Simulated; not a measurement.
# AgLa, a composed functional: a self-consistent calculation at fixed positions

Program: an electronic-structure code (development build), plane waves with its own PAW datasets. The cell is a known structure type with other elements put in, then strained and with its atoms displaced. It was generated, and needn't be a real material.

## Input

Lengths are in Å, energies in eV and positions fractional. Keys for the starting density, mixing and convergence are left out.

```yaml
crystal:
  lattice:
    - [3.631991, -0.006542, -0.005466]
    - [-0.006542, 3.632553, -0.002776]
    - [-0.005466, -0.002776, 3.649604]
  atoms:
    - { symbol: Ag, position: [0.108794, 0.053611, 0.040602] }
    - { symbol: La, position: [0.451296, 0.533864, 0.48737] }
kpoints:
  mp_grid: { grid: [3, 3, 3], shift: [0, 0, 0] }
magnetization:
  spin_polarized: false
scf:
  occupations: { method: gaussian, width: 0.0356 }
hamiltonian:
  pseudopotentials: { kind: paw }
  xc:
    exchange: pbe
    correlation: pbe
    exx: { coeff: 0.22, omega: 0.118 }
basis:
  ecutwfc: 420
```

## Result

The hybrid ran on the mesh above. Its free energy and density were then corrected to a 5×5×5 mesh, by adding the change that a PBE run showed between the two meshes.

- Free energy: -13846.9000 eV per cell, -6923.4500 eV per atom (its zero depends on the PAW datasets)
- Valence electrons: 30
- k-points at the start of the run: 14
- Spin: not polarised

Electrons near each atom are the smooth valence density's integral over a sphere (radii in Å: Ag 1.40, La 1.40). The spheres may overlap, only waves up to 11 Å⁻¹ are summed, and the values aren't ionic charges.

| Atom | Electrons |
|---|---|
| Ag 1 | 18.33 |
| La 2 | 8.35 |

Long-wave Fourier components of the smooth valence density, as its integral over the cell times exp(-iG·r), in electrons:

| h k l | d, Å | Re | Im |
|---|---|---|---|
| 0 0 1 | 3.650 | 8.58 | -4.05 |
| 0 1 0 | 3.632 | 8.31 | -3.61 |
| 1 0 0 | 3.632 | 6.01 | -10.6 |
| 1 0 -1 | 2.578 | 12.9 | -3.96 |
| 0 1 -1 | 2.577 | 13.9 | -1.75 |
| 1 -1 0 | 2.573 | 13.0 | -2.33 |
| 0 1 1 | 2.573 | 12.1 | -6.59 |
| 1 0 1 | 2.571 | 9.18 | -7.88 |
| 1 1 0 | 2.564 | 8.64 | -9.15 |
| 1 -1 -1 | 2.104 | 7.23 | -1.55 |
| 1 -1 1 | 2.102 | 5.80 | -6.01 |
| 1 1 -1 | 2.101 | 4.62 | -6.14 |
| 1 1 1 | 2.095 | 0.81 | -8.70 |
| 0 0 2 | 1.825 | 7.19 | -3.43 |

This state isn't known to be the ground state.
